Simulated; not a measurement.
# Pr2Co2O6, PBE: a self-consistent calculation at fixed positions

Program: an electronic-structure code (development build), plane waves with its own PAW datasets. The cell is a known structure type with other elements put in, then strained and with its atoms displaced. It was generated, and needn't be a real material.

## Input

Lengths are in Å, energies in eV and positions fractional. Keys for the starting density, mixing and convergence are left out.

```yaml
crystal:
  lattice:
    - [2.753912, 1.748243, 4.374304]
    - [-2.800684, 1.740218, 4.406414]
    - [-0.030336, -3.091836, 4.24732]
  atoms:
    - { symbol: Pr, position: [0.230211, 0.255881, 0.265946] }
    - { symbol: Pr, position: [0.778563, 0.766244, 0.738969] }
    - { symbol: Co, position: [0.006048, 0.978787, 0.004883] }
    - { symbol: Co, position: [0.489743, 0.506321, 0.502038] }
    - { symbol: O, position: [0.70748, 0.802992, 0.224302] }
    - { symbol: O, position: [0.204341, 0.713675, 0.827959] }
    - { symbol: O, position: [0.825148, 0.262586, 0.682155] }
    - { symbol: O, position: [0.326584, 0.186661, 0.765325] }
    - { symbol: O, position: [0.75582, 0.328048, 0.188082] }
    - { symbol: O, position: [0.214266, 0.760978, 0.288307] }
kpoints:
  mp_grid: { grid: [4, 4, 4], shift: [0.5, 0.0, 0.0] }
magnetization:
  spin_polarized: false
scf:
  occupations: { method: fermi_dirac }
  lower_state_search: "off"
hamiltonian:
  pseudopotentials: { kind: paw }
  xc: pbe
basis:
  ecutwfc: 420
```

## Result

- Free energy: -27531.0059 eV per cell, -2753.1006 eV per atom (its zero depends on the PAW datasets)
- Energy extrapolated to zero smearing: -27530.5335 eV per cell
- Valence electrons: 96
- k-points at the start of the run: 32
- Spin: not polarised

Electrons near each atom are the smooth valence density's integral over a sphere (radii in Å: Pr 1.40, Co 1.39, O 0.95). The spheres may overlap, only waves up to 11 Å⁻¹ are summed, and the values aren't ionic charges.

| Atom | Electrons |
|---|---|
| Pr 1 | 10.32 |
| Pr 2 | 10.33 |
| Co 3 | 17.88 |
| Co 4 | 17.33 |
| O 5 | 5.64 |
| O 6 | 5.75 |
| O 7 | 5.66 |
| O 8 | 5.62 |
| O 9 | 5.62 |
| O 10 | 5.69 |

Long-wave Fourier components of the smooth valence density, as its integral over the cell times exp(-iG·r), in electrons:

| h k l | d, Å | Re | Im |
|---|---|---|---|
| 0 1 0 | 4.570 | 0.47 | 3.07 |
| 1 0 0 | 4.551 | 4.08 | -1.35 |
| 0 0 1 | 4.441 | 1.00 | -0.76 |
| 1 1 1 | 4.337 | -3.83 | 1.01 |
| 1 1 0 | 3.994 | 21.0 | 1.98 |
| 0 1 1 | 3.838 | 22.3 | 4.61 |
| 1 0 1 | 3.794 | 21.2 | 0.80 |
| 1 0 -1 | 2.790 | 25.0 | -0.77 |
| 0 1 -1 | 2.781 | 24.2 | 1.98 |
| 1 -1 0 | 2.777 | 23.7 | -3.00 |
| 1 2 1 | 2.745 | 25.7 | 0.24 |
| 2 1 1 | 2.721 | 26.1 | 3.37 |
| 1 1 2 | 2.626 | 24.7 | 0.07 |
| 1 2 0 | 2.405 | -12.9 | 4.57 |

This state isn't known to be the ground state.
